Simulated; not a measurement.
# Cu2Nb2O8, PBE +U: a self-consistent calculation at fixed positions

Program: an electronic-structure code (development build), plane waves with its own PAW datasets. The cell is a known structure type with other elements put in, at an estimated volume. It was generated, and needn't be a real material.

## Input

Lengths are in Å, energies in eV and positions fractional. Keys for the starting density, mixing and convergence are left out.

```yaml
crystal:
  lattice:
    - [4.9982808, 0.0, 0.0]
    - [0.0, 5.61405501, 0.0]
    - [-0.00486592, 0.0, 4.64283429]
  atoms:
    - { symbol: Cu, position: [0.25, 0.6687, 0.5] }
    - { symbol: Cu, position: [0.75, 0.3313, 0.5] }
    - { symbol: Nb, position: [0.25, 0.1824, 0.0] }
    - { symbol: Nb, position: [0.75, 0.8176, 0.0] }
    - { symbol: O, position: [0.919, 0.116, 0.767] }
    - { symbol: O, position: [0.581, 0.116, 0.233] }
    - { symbol: O, position: [0.081, 0.884, 0.233] }
    - { symbol: O, position: [0.419, 0.884, 0.767] }
    - { symbol: O, position: [0.418, 0.384, 0.738] }
    - { symbol: O, position: [0.082, 0.384, 0.262] }
    - { symbol: O, position: [0.582, 0.616, 0.262] }
    - { symbol: O, position: [0.918, 0.616, 0.738] }
kpoints:
  mp_grid: { grid: [4, 3, 4], shift: [0.0, 0.5, 0.5] }
magnetization:
  spin_polarized: true
scf:
  occupations: { method: fermi_dirac }
hamiltonian:
  pseudopotentials: { kind: paw }
  xc: pbe
  hubbard:
    projectors: all-electron-ortho-atomic
    sites:
      - { species: Cu, l: d, u_eff: 2.17 }
      - { species: Nb, l: d, u_eff: 0.55 }
basis:
  ecutwfc: 420
```

## Result

- Free energy: -26891.3598 eV per cell, -2240.9466 eV per atom (its zero depends on the PAW datasets)
- Energy extrapolated to zero smearing: -26891.3151 eV per cell
- Valence electrons: 112
- k-points at the start of the run: 24 (the crystal's symmetry wasn't imposed)
- Spin: collinear
- Total spin moment of the cell: about 0.0 μB

Electrons near each atom are the smooth valence density's integral over a sphere (radii in Å: Cu 1.40, Nb 1.40, O 0.95). The spheres may overlap, only waves up to 11 Å⁻¹ are summed, and the values aren't ionic charges. The spin moments are the program's own, from other spheres that don't overlap.

| Atom | Electrons | Spin moment, μB |
|---|---|---|
| Cu 1 | 18.97 | -0.83 |
| Cu 2 | 18.97 | 0.83 |
| Nb 3 | 12.06 | 0.00 |
| Nb 4 | 12.06 | 0.00 |
| O 5 | 5.71 | 0.10 |
| O 6 | 5.71 | 0.10 |
| O 7 | 5.71 | -0.10 |
| O 8 | 5.71 | -0.10 |
| O 9 | 5.71 | 0.01 |
| O 10 | 5.71 | 0.01 |
| O 11 | 5.71 | -0.01 |
| O 12 | 5.71 | -0.01 |

Long-wave Fourier components of the smooth valence density, as its integral over the cell times exp(-iG·r), in electrons:

| h k l | d, Å | Re | Im |
|---|---|---|---|
| 0 1 0 | 5.614 | -8.30 | 0.00 |
| 0 0 1 | 4.643 | -13.8 | 0.00 |
| 1 1 0 | 3.733 | 12.4 | 0.00 |
| 1 -1 0 | 3.733 | -12.4 | 0.00 |
| 0 1 1 | 3.578 | 24.0 | 0.00 |
| 0 1 -1 | 3.578 | 24.0 | 0.00 |
| 1 1 -1 | 2.910 | -35.2 | 0.00 |
| 1 -1 -1 | 2.910 | 35.2 | 0.00 |
| 1 1 1 | 2.908 | -35.2 | 0.00 |
| 1 -1 1 | 2.908 | 35.2 | 0.00 |
| 0 2 0 | 2.807 | -18.9 | 0.00 |
| 2 0 0 | 2.499 | -20.7 | 0.00 |
| 1 2 0 | 2.447 | -15.1 | 0.00 |
| 1 -2 0 | 2.447 | 15.1 | 0.00 |

This state isn't known to be the ground state.
